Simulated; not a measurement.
# P4Nb4Zr4, PBE: a self-consistent calculation at fixed positions

Program: an electronic-structure code (development build), plane waves with its own PAW datasets. The cell is strained, with displaced atoms. It was generated, and needn't be a real material.

## Input

Lengths are in Å, energies in eV and positions fractional. Keys for the starting density, mixing and convergence are left out.

```yaml
crystal:
  lattice:
    - [6.701994, -0.006759, 0.206784]
    - [-0.003505, 3.625121, 0.087879]
    - [0.250353, 0.205189, 8.615094]
  atoms:
    - { symbol: P, position: [0.261928, 0.268951, 0.665792] }
    - { symbol: P, position: [0.240525, 0.733808, 0.137307] }
    - { symbol: P, position: [0.755478, 0.265427, 0.854255] }
    - { symbol: P, position: [0.756616, 0.726319, 0.367988] }
    - { symbol: Nb, position: [0.148428, 0.23246, 0.925866] }
    - { symbol: Nb, position: [0.367412, 0.734849, 0.432652] }
    - { symbol: Nb, position: [0.656924, 0.267181, 0.542835] }
    - { symbol: Nb, position: [0.829919, 0.773173, 0.038985] }
    - { symbol: Zr, position: [0.037312, 0.218753, 0.339071] }
    - { symbol: Zr, position: [0.46934, 0.752489, 0.825268] }
    - { symbol: Zr, position: [0.527322, 0.270024, 0.169378] }
    - { symbol: Zr, position: [0.960058, 0.76289, 0.673549] }
kpoints:
  mp_grid: { grid: [3, 5, 2], shift: [0.5, 0.5, 0.0] }
magnetization:
  spin_polarized: false
scf:
  occupations: { method: fermi_dirac }
  lower_state_search: "off"
hamiltonian:
  pseudopotentials: { kind: paw }
  xc: pbe
basis:
  ecutwfc: 420
```

## Result

- Free energy: -37978.0676 eV per cell, -3164.8390 eV per atom (its zero depends on the PAW datasets)
- Energy extrapolated to zero smearing: -37977.9740 eV per cell
- Valence electrons: 120
- k-points at the start of the run: 16
- Spin: not polarised

Electrons near each atom are the smooth valence density's integral over a sphere (radii in Å: P 1.39, Nb 1.40, Zr 1.40). The spheres may overlap, only waves up to 11 Å⁻¹ are summed, and the values aren't ionic charges.

| Atom | Electrons |
|---|---|
| P 1 | 5.00 |
| P 2 | 4.81 |
| P 3 | 5.05 |
| P 4 | 5.11 |
| Nb 5 | 11.59 |
| Nb 6 | 11.44 |
| Nb 7 | 11.66 |
| Nb 8 | 11.52 |
| Zr 9 | 10.13 |
| Zr 10 | 10.20 |
| Zr 11 | 10.16 |
| Zr 12 | 10.15 |

Long-wave Fourier components of the smooth valence density, as its integral over the cell times exp(-iG·r), in electrons:

| h k l | d, Å | Re | Im |
|---|---|---|---|
| 0 0 1 | 8.596 | -0.37 | 2.05 |
| 1 0 0 | 6.693 | -1.68 | 1.86 |
| 1 0 1 | 5.441 | 4.63 | 2.04 |
| 1 0 -1 | 5.134 | 5.01 | -3.39 |
| 0 0 2 | 4.298 | 7.38 | 6.04 |
| 1 0 2 | 3.719 | 12.2 | 6.49 |
| 0 1 0 | 3.622 | 0.43 | 0.10 |
| 1 0 -2 | 3.522 | -12.5 | 3.54 |
| 0 1 1 | 3.397 | -3.85 | 1.35 |
| 2 0 0 | 3.347 | 5.54 | 0.60 |
| 0 1 -1 | 3.282 | 7.99 | 0.49 |
| 1 -1 0 | 3.191 | 5.77 | 1.15 |
| 2 0 1 | 3.184 | -2.68 | -1.25 |
| 1 1 0 | 3.180 | 2.85 | -1.63 |

This state isn't known to be the ground state.
